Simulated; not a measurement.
# Br6HfSi4, PBE: a self-consistent calculation at fixed positions

Program: an electronic-structure code (development build), plane waves with its own PAW datasets. The cell is a known structure type with other elements put in, at an estimated volume. It was generated, and needn't be a real material.

## Input

Lengths are in Å, energies in eV and positions fractional. Keys for the starting density, mixing and convergence are left out.

```yaml
crystal:
  lattice:
    - [6.45666, 0.0, 0.0]
    - [0.596898, 6.483559, 0.0]
    - [1.853355, 1.916635, 7.01934]
  atoms:
    - { symbol: Br, position: [0.1227, 0.6477, 0.1084] }
    - { symbol: Br, position: [0.8773, 0.3523, 0.8916] }
    - { symbol: Hf, position: [0.0, 0.0, 0.0] }
    - { symbol: Br, position: [0.2157, 0.0229, 0.6954] }
    - { symbol: Br, position: [0.7843, 0.9771, 0.3046] }
    - { symbol: Br, position: [0.27, 0.127, 0.0884] }
    - { symbol: Br, position: [0.73, 0.873, 0.9116] }
    - { symbol: Si, position: [0.50408, 0.4202, 0.28775] }
    - { symbol: Si, position: [0.49592, 0.5798, 0.71225] }
    - { symbol: Si, position: [0.27738, 0.68076, 0.45809] }
    - { symbol: Si, position: [0.72262, 0.31924, 0.54191] }
kpoints:
  mp_grid: { grid: [3, 3, 3], shift: [0.0, 0.0, 0.0] }
magnetization:
  spin_polarized: false
scf:
  occupations: { method: fermi_dirac }
  lower_state_search: "off"
hamiltonian:
  pseudopotentials: { kind: paw }
  xc: pbe
basis:
  ecutwfc: 420
```

## Result

- Free energy: -34960.4758 eV per cell, -3178.2251 eV per atom (its zero depends on the PAW datasets)
- Energy extrapolated to zero smearing: -34960.3968 eV per cell
- Valence electrons: 84
- k-points at the start of the run: 14
- Spin: not polarised

Electrons near each atom are the smooth valence density's integral over a sphere (radii in Å: Br 1.40, Hf 1.40, Si 1.40). The spheres may overlap, only waves up to 11 Å⁻¹ are summed, and the values aren't ionic charges.

| Atom | Electrons |
|---|---|
| Br 1 | 6.27 |
| Br 2 | 6.27 |
| Hf 3 | 25.01 |
| Br 4 | 6.27 |
| Br 5 | 6.27 |
| Br 6 | 6.29 |
| Br 7 | 6.29 |
| Si 8 | 2.78 |
| Si 9 | 2.78 |
| Si 10 | 2.79 |
| Si 11 | 2.79 |

Long-wave Fourier components of the smooth valence density, as its integral over the cell times exp(-iG·r), in electrons:

| h k l | d, Å | Re | Im |
|---|---|---|---|
| 0 0 1 | 7.019 | 31.7 | 0.00 |
| 1 0 0 | 6.255 | 25.7 | 0.00 |
| 0 1 0 | 6.255 | 28.2 | 0.00 |
| 0 1 1 | 5.435 | 25.2 | 0.00 |
| 1 0 1 | 5.322 | 27.0 | 0.00 |
| 1 1 1 | 4.584 | 24.6 | 0.00 |
| 1 1 0 | 4.479 | 23.5 | 0.00 |
| 1 -1 0 | 4.368 | 21.1 | 0.00 |
| 1 0 -1 | 4.211 | 27.0 | 0.00 |
| 0 1 -1 | 4.157 | 19.9 | 0.00 |
| 1 -1 -1 | 3.747 | 16.6 | 0.00 |
| 1 -1 1 | 3.672 | 20.3 | 0.00 |
| 0 0 2 | 3.510 | 18.1 | 0.00 |
| 0 1 2 | 3.476 | 15.6 | 0.00 |

This state isn't known to be the ground state.
